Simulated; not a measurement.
# O3PbTi, PBE +U with spin-orbit coupling: a self-consistent calculation at fixed positions

Program: an electronic-structure code (development build), plane waves with its own PAW datasets. The cell is strained, with displaced atoms. It was generated, and needn't be a real material.

## Input

Lengths are in Å, energies in eV and positions fractional. Keys for the starting density, mixing and convergence are left out.

```yaml
crystal:
  lattice:
    - [3.85032443, 0.02277023, 0.03437695]
    - [0.02277023, 3.95099773, -0.0655504]
    - [0.03641021, -0.06942745, 4.09608102]
  atoms:
    - { symbol: O, position: [0.49464356, 0.99952414, 0.62716998] }
    - { symbol: O, position: [0.99433126, 0.50751831, 0.59756125] }
    - { symbol: O, position: [0.50498524, 0.51107334, 0.12068069] }
    - { symbol: Pb, position: [0.00723466, 0.00172976, 0.00273438] }
    - { symbol: Ti, position: [0.49340419, 0.49804843, 0.53543823], spin: 1, spin_axis: [0.00889, -0.01695, 0.99982] }
kpoints:
  mp_grid: { grid: [5, 5, 5], shift: [0.0, 0.0, 0.0] }
magnetization:
  noncollinear: true
  spin_orbit: true
scf:
  occupations: { method: fermi_dirac, width: 0.0815 }
hamiltonian:
  pseudopotentials: { kind: paw_fr }
  xc: pbe
  hubbard:
    projectors: all-electron-ortho-atomic
    sites: [{ species: Ti, l: d, u: 5.83, j: 0.55 }]
basis:
  ecutwfc: 420
```

## Result

- Free energy: -16146.1905 eV per cell, -3229.2381 eV per atom (its zero depends on the PAW datasets)
- Energy extrapolated to zero smearing: -16146.1905 eV per cell
- Valence electrons: 44
- k-points at the start of the run: 125
- Spin: spinor wavefunctions, with every site's spin moment under 0.01 μB

Electrons near each atom are the smooth valence density's integral over a sphere (radii in Å: O 0.95, Pb 1.40, Ti 1.40). The spheres may overlap, only waves up to 11 Å⁻¹ are summed, and the values aren't ionic charges.

| Atom | Electrons |
|---|---|
| O 1 | 5.72 |
| O 2 | 5.76 |
| O 3 | 5.77 |
| Pb 4 | 11.88 |
| Ti 5 | 12.17 |

Eigenvalues of the Hubbard occupation matrices (spin and orbital together):

- Ti 5 3d: 0.13 0.13 0.18 0.18 0.19 0.19 0.27 0.27 0.30 0.30

Long-wave Fourier components of the smooth valence density, as the integral over the cell of the density times exp(-iG·r), in electrons:

| h k l | d, Å | Re | Im |
|---|---|---|---|
| 0 0 1 | 4.094 | -3.00 | 4.83 |
| 0 1 0 | 3.949 | -4.24 | 0.41 |
| 1 0 0 | 3.850 | -4.24 | -0.59 |
| 0 1 -1 | 2.891 | 11.2 | -1.97 |
| 1 0 1 | 2.830 | 10.1 | 0.79 |
| 0 1 1 | 2.796 | 11.0 | 1.99 |
| 1 0 -1 | 2.780 | 9.59 | -0.70 |
| 1 1 0 | 2.773 | 9.18 | -0.57 |
| 1 -1 0 | 2.740 | 9.11 | -0.35 |
| 1 -1 1 | 2.316 | 8.42 | -6.06 |
| 1 1 -1 | 2.308 | 8.32 | 5.31 |
| 1 1 1 | 2.285 | 7.69 | -6.84 |
| 1 -1 -1 | 2.240 | 7.41 | 5.99 |
| 0 0 2 | 2.047 | 9.96 | -11.6 |

This state isn't known to be the ground state.
